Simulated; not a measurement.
# Ti2Sb2, a composed functional: a self-consistent calculation at fixed positions

Program: an electronic-structure code (development build), plane waves with its own PAW datasets. The cell matches entry 1538725 of the Crystallography Open Database, at 0.962 times its volume per atom.

## Input

Lengths are in Å, energies in eV and positions fractional. Keys for the starting density, mixing and convergence are left out.

```yaml
crystal:
  lattice:
    - [4.06229571, 0.0, 0.0]
    - [-2.03114785, 3.5180468, 0.0]
    - [0.0, 0.0, 6.18377164]
  atoms:
    - { symbol: Ti, position: [0.3333, 0.6667, 0.25] }
    - { symbol: Ti, position: [0.6666, 0.3333, 0.75] }
    - { symbol: Sb, position: [0.0, 0.0, 0.0] }
    - { symbol: Sb, position: [0.0, 0.0, 0.5] }
kpoints:
  mp_grid: { grid: [5, 5, 3], shift: [0.0, 0.0, 0.5] }
magnetization:
  spin_polarized: false
scf:
  occupations: { method: fermi_dirac, width: 0.0136 }
  lower_state_search: "off"
hamiltonian:
  pseudopotentials: { kind: paw }
  xc:
    exchange: { pbe: { weight: 1.0, kappa: 0.577, mu: 0.2029 } }
    correlation: pbe
basis:
  ecutwfc: 420
```

## Result

- Free energy: -17913.6186 eV per cell, -4478.4046 eV per atom (its zero depends on the PAW datasets)
- Energy extrapolated to zero smearing: -17913.6163 eV per cell
- Valence electrons: 54
- k-points at the start of the run: 18
- Spin: not polarised

Electrons near each atom are the smooth valence density's integral over a sphere (radii in Å: Ti 1.40, Sb 1.40). The spheres may overlap, only waves up to 11 Å⁻¹ are summed, and the values aren't ionic charges.

| Atom | Electrons |
|---|---|
| Ti 1 | 10.82 |
| Ti 2 | 10.82 |
| Sb 3 | 13.37 |
| Sb 4 | 13.37 |

Long-wave Fourier components of the smooth valence density, as its integral over the cell times exp(-iG·r), in electrons:

| h k l | d, Å | Re | Im |
|---|---|---|---|
| 1 0 0 | 3.518 | 11.9 | 0.00 |
| 1 -1 0 | 3.518 | 11.9 | 0.00 |
| 0 1 0 | 3.518 | 11.9 | 0.00 |
| 0 0 2 | 3.092 | 3.42 | 0.00 |
| 1 0 1 | 3.058 | -12.8 | 0.00 |
| 1 0 -1 | 3.058 | 12.8 | 0.00 |
| 1 -1 1 | 3.058 | 12.8 | 0.00 |
| 1 -1 -1 | 3.058 | -12.8 | 0.00 |
| 0 1 1 | 3.058 | 12.8 | 0.00 |
| 0 1 -1 | 3.058 | -12.8 | 0.00 |
| 1 0 2 | 2.322 | 19.6 | 0.00 |
| 1 0 -2 | 2.322 | 19.6 | 0.00 |
| 1 -1 2 | 2.322 | 19.6 | 0.00 |
| 1 -1 -2 | 2.322 | 19.6 | 0.00 |

This state isn't known to be the ground state.
